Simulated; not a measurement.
# Bi2Pd3, RPBE with spin-orbit coupling: a self-consistent calculation at fixed positions

Program: an electronic-structure code (development build), plane waves with its own PAW datasets. The cell is a known structure type with other elements put in, at an estimated volume. It was generated, and needn't be a real material.

## Input

Lengths are in Å, energies in eV and positions fractional. Keys for the starting density, mixing and convergence are left out.

```yaml
crystal:
  lattice:
    - [3.82136901, 0.0, 0.0]
    - [-1.9106845, 3.30940732, 0.0]
    - [-1.9106845, 1.10313611, 8.60536486]
  atoms:
    - { symbol: Bi, position: [0.188, 0.812, 0.564] }
    - { symbol: Bi, position: [0.598, 0.402, 0.794] }
    - { symbol: Pd, position: [0.389, 0.611, 0.167], spin: 1, spin_axis: [-0.21508, 0.12418, 0.96867] }
    - { symbol: Pd, position: [0.8, 0.2, 0.4], spin: 1, spin_axis: [-0.21508, 0.12418, 0.96867] }
    - { symbol: Pd, position: [0.0, 0.0, 0.0], spin: 1, spin_axis: [-0.21508, 0.12418, 0.96867] }
kpoints:
  mp_grid: { grid: [6, 6, 2], shift: [0.5, 0.5, 0.5] }
magnetization:
  noncollinear: true
  spin_orbit: true
scf:
  occupations: { method: fermi_dirac }
hamiltonian:
  pseudopotentials: { kind: paw_fr }
  xc: rpbe
basis:
  ecutwfc: 420
```

## Result

- Free energy: -45854.1141 eV per cell, -9170.8228 eV per atom (its zero depends on the PAW datasets)
- Energy extrapolated to zero smearing: -45854.0660 eV per cell
- Valence electrons: 84
- k-points at the start of the run: 72
- Spin: spinor wavefunctions, with every site's spin moment under 0.01 μB

Electrons near each atom are the smooth valence density's integral over a sphere (radii in Å: Bi 1.40, Pd 1.40). The spheres may overlap, only waves up to 11 Å⁻¹ are summed, and the values aren't ionic charges.

| Atom | Electrons |
|---|---|
| Bi 1 | 13.10 |
| Bi 2 | 12.98 |
| Pd 3 | 17.12 |
| Pd 4 | 17.33 |
| Pd 5 | 17.26 |

Long-wave Fourier components of the smooth valence density, as its integral over the cell times exp(-iG·r), in electrons:

| h k l | d, Å | Re | Im |
|---|---|---|---|
| 0 0 1 | 8.605 | 2.89 | -6.26 |
| 0 0 2 | 4.303 | 9.98 | -0.83 |
| 0 1 0 | 3.283 | 2.98 | -0.84 |
| 1 0 0 | 3.283 | 2.98 | 0.84 |
| 1 -1 -1 | 3.283 | 2.99 | -0.84 |
| 0 1 1 | 3.206 | 1.29 | 5.39 |
| 1 0 -1 | 3.206 | 1.29 | -5.39 |
| 1 -1 0 | 3.206 | 1.29 | 5.39 |
| 0 1 -1 | 2.945 | -1.73 | 4.08 |
| 1 0 1 | 2.945 | -1.73 | -4.08 |
| 1 -1 -2 | 2.945 | -1.73 | 4.09 |
| 0 0 3 | 2.869 | -4.82 | -8.66 |
| 0 1 2 | 2.786 | 46.1 | 6.81 |
| 1 0 -2 | 2.786 | 46.1 | -6.81 |

This state isn't known to be the ground state.
